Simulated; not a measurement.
# InNSc3, PBE: a self-consistent calculation at fixed positions

Program: an electronic-structure code (development build), plane waves with its own PAW datasets. The cell is strained, with displaced atoms. It was generated, and needn't be a real material.

## Input

Lengths are in Å, energies in eV and positions fractional. Keys for the starting density, mixing and convergence are left out.

```yaml
crystal:
  lattice:
    - [4.503729, 0.001658, 0.034134]
    - [0.001658, 4.579576, 0.022473]
    - [0.034134, 0.022473, 4.535961]
  atoms:
    - { symbol: In, position: [0.969607, 0.021414, 0.98306] }
    - { symbol: "N", position: [0.489815, 0.505806, 0.505921] }
    - { symbol: Sc, position: [0.490661, 0.511817, 0.979875] }
    - { symbol: Sc, position: [5.6e-05, 0.507173, 0.533128] }
    - { symbol: Sc, position: [0.500423, 0.005243, 0.49649] }
kpoints:
  mp_grid: { grid: [4, 4, 4], shift: [0.0, 0.5, 0.5] }
magnetization:
  spin_polarized: false
scf:
  occupations: { method: fermi_dirac }
  lower_state_search: "off"
hamiltonian:
  pseudopotentials: { kind: paw }
  xc: pbe
basis:
  ecutwfc: 420
```

## Result

- Free energy: -12394.6209 eV per cell, -2478.9242 eV per atom (its zero depends on the PAW datasets)
- Energy extrapolated to zero smearing: -12394.5777 eV per cell
- Valence electrons: 51
- k-points at the start of the run: 32
- Spin: not polarised

Electrons near each atom are the smooth valence density's integral over a sphere (radii in Å: In 1.40, N 1.02, Sc 1.40). The spheres may overlap, only waves up to 11 Å⁻¹ are summed, and the values aren't ionic charges.

| Atom | Electrons |
|---|---|
| In 1 | 11.62 |
| N 2 | 4.86 |
| Sc 3 | 9.66 |
| Sc 4 | 9.66 |
| Sc 5 | 9.60 |

Long-wave Fourier components of the smooth valence density, as its integral over the cell times exp(-iG·r), in electrons:

| h k l | d, Å | Re | Im |
|---|---|---|---|
| 0 1 0 | 4.579 | -2.61 | -0.48 |
| 0 0 1 | 4.535 | -2.48 | 3.85 |
| 1 0 0 | 4.503 | -2.68 | 1.17 |
| 0 1 1 | 3.239 | 4.83 | -2.47 |
| 1 0 1 | 3.220 | 4.93 | 2.74 |
| 1 1 0 | 3.212 | 5.02 | 0.99 |
| 1 -1 0 | 3.210 | 4.53 | 3.33 |
| 0 1 -1 | 3.207 | 4.83 | 0.88 |
| 1 0 -1 | 3.172 | 5.06 | -0.02 |
| 1 1 1 | 2.643 | 20.1 | 0.24 |
| 1 -1 1 | 2.625 | 19.4 | 3.38 |
| 1 -1 -1 | 2.615 | 19.9 | 2.47 |
| 1 1 -1 | 2.600 | 19.9 | -0.74 |
| 0 2 0 | 2.290 | 22.5 | -3.17 |

This state isn't known to be the ground state.
